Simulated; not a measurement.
# Rh2Sb2S2, a composed functional +U: a self-consistent calculation at fixed positions

Program: an electronic-structure code (development build), plane waves with its own PAW datasets. The cell is a known structure type with other elements put in, at an estimated volume. It was generated, and needn't be a real material.

## Input

Lengths are in Å, energies in eV and positions fractional. Keys for the starting density, mixing and convergence are left out.

```yaml
crystal:
  lattice:
    - [4.97517496, 0.0, 0.0]
    - [0.0, 5.974702, 0.0]
    - [0.0, 0.0, 3.68365069]
  atoms:
    - { symbol: Rh, position: [0.2806, 0.0, 0.0] }
    - { symbol: Rh, position: [0.7194, 0.5, 0.5] }
    - { symbol: Sb, position: [0.0412, 0.374, 0.0] }
    - { symbol: Sb, position: [0.9588, 0.874, 0.5] }
    - { symbol: S, position: [0.454, 0.6337, 0.0] }
    - { symbol: S, position: [0.546, 0.1337, 0.5] }
kpoints:
  mp_grid: { grid: [4, 3, 5], shift: [0.0, 0.5, 0.0] }
magnetization:
  spin_polarized: false
scf:
  occupations: { method: gaussian, width: 0.0762 }
  lower_state_search: "off"
hamiltonian:
  pseudopotentials: { kind: paw }
  xc: { exchange: { rpbe: 0.26, b88: 0.74 }, correlation: vwn5 }
  hubbard:
    projectors: all-electron-ortho-atomic
    sites: [{ species: Rh, l: d, u: 1.72, j: 0.77 }]
basis:
  ecutwfc: 420
```

## Result

- Free energy: -27903.3145 eV per cell, -4650.5524 eV per atom (its zero depends on the PAW datasets)
- Energy extrapolated to zero smearing: -27903.3140 eV per cell
- Valence electrons: 76
- k-points at the start of the run: 18
- Spin: not polarised

Electrons near each atom are the smooth valence density's integral over a sphere (radii in Å: Rh 1.40, Sb 1.40, S 1.32). The spheres may overlap, only waves up to 11 Å⁻¹ are summed, and the values aren't ionic charges.

| Atom | Electrons |
|---|---|
| Rh 1 | 16.70 |
| Rh 2 | 16.70 |
| Sb 3 | 13.31 |
| Sb 4 | 13.31 |
| S 5 | 5.57 |
| S 6 | 5.57 |

Eigenvalues of the Hubbard occupation matrices (for one spin):

- Rh 1 4d: 0.68 0.69 0.93 0.93 0.96
- Rh 2 4d: 0.68 0.69 0.93 0.93 0.96

Long-wave Fourier components of the smooth valence density, as the integral over the cell of the density times exp(-iG·r), in electrons:

| h k l | d, Å | Re | Im |
|---|---|---|---|
| 1 0 0 | 4.975 | 9.27 | 0.00 |
| 1 1 0 | 3.823 | -2.31 | -19.8 |
| 1 -1 0 | 3.823 | 2.31 | -19.8 |
| 0 1 1 | 3.136 | 5.65 | -8.91 |
| 0 1 -1 | 3.136 | 5.65 | -8.91 |
| 0 2 0 | 2.987 | 20.7 | 12.5 |
| 1 0 1 | 2.961 | 0.00 | -27.0 |
| 1 0 -1 | 2.961 | 0.00 | -27.0 |
| 1 1 1 | 2.653 | -11.7 | -13.9 |
| 1 1 -1 | 2.653 | -11.7 | -13.9 |
| 1 -1 1 | 2.653 | -11.7 | 13.9 |
| 1 -1 -1 | 2.653 | -11.7 | 13.9 |
| 1 2 0 | 2.561 | -3.22 | 18.6 |
| 1 -2 0 | 2.561 | -3.22 | -18.6 |

This state isn't known to be the ground state.
